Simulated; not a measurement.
# Zn2S2, PBE: a self-consistent calculation at fixed positions

Program: an electronic-structure code (development build), plane waves with its own PAW datasets. The cell is strained, with displaced atoms. It was generated, and needn't be a real material.

## Input

Lengths are in Å, energies in eV and positions fractional. Keys for the starting density, mixing and convergence are left out.

```yaml
crystal:
  lattice:
    - [-5.433959, 2.707286, 2.761245]
    - [2.672856, 0.032671, 2.640327]
    - [2.704587, 2.681562, 0.000939]
  atoms:
    - { symbol: Zn, position: [0.138912, 0.41497, 0.390059] }
    - { symbol: Zn, position: [0.64335, 0.814001, 0.013635] }
    - { symbol: S, position: [0.009349, 0.016375, 0.002899] }
    - { symbol: S, position: [0.503584, 0.470638, 0.477712] }
kpoints:
  mp_grid: { grid: [3, 6, 6], shift: [0.5, 0.5, 0.5] }
magnetization:
  spin_polarized: false
scf:
  occupations: { method: methfessel_paxton, width: 0.0273 }
  lower_state_search: "off"
hamiltonian:
  pseudopotentials: { kind: paw }
  xc: pbe
basis:
  ecutwfc: 420
```

## Result

- Free energy: -8444.1714 eV per cell, -2111.0429 eV per atom (its zero depends on the PAW datasets)
- Energy extrapolated to zero smearing: -8444.1714 eV per cell
- Valence electrons: 36
- k-points at the start of the run: 54
- Spin: not polarised

Electrons near each atom are the smooth valence density's integral over a sphere (radii in Å: Zn 1.40, S 1.32). The spheres may overlap, only waves up to 11 Å⁻¹ are summed, and the values aren't ionic charges.

| Atom | Electrons |
|---|---|
| Zn 1 | 11.54 |
| Zn 2 | 11.79 |
| S 3 | 5.49 |
| S 4 | 5.73 |

Long-wave Fourier components of the smooth valence density, as its integral over the cell times exp(-iG·r), in electrons:

| h k l | d, Å | Re | Im |
|---|---|---|---|
| 1 0 0 | 6.290 | 0.20 | 0.00 |
| 1 -1 -1 | 3.241 | -0.73 | 1.66 |
| 0 0 1 | 3.220 | 1.94 | -6.82 |
| 0 1 0 | 3.184 | -4.05 | 2.74 |
| 2 0 0 | 3.145 | 2.33 | -17.3 |
| 0 1 1 | 3.101 | 12.3 | 16.1 |
| 1 0 -1 | 3.099 | -0.29 | 14.1 |
| 1 -1 0 | 3.051 | 8.10 | 15.3 |
| 2 -1 -1 | 2.702 | -11.3 | -4.19 |
| 1 0 1 | 2.679 | -7.86 | 8.10 |
| 1 1 0 | 2.669 | -10.8 | 0.51 |
| 2 0 -1 | 2.482 | 4.69 | -2.34 |
| 1 1 1 | 2.475 | -0.27 | 0.43 |
| 2 -1 0 | 2.449 | -2.46 | 4.76 |

This state isn't known to be the ground state.
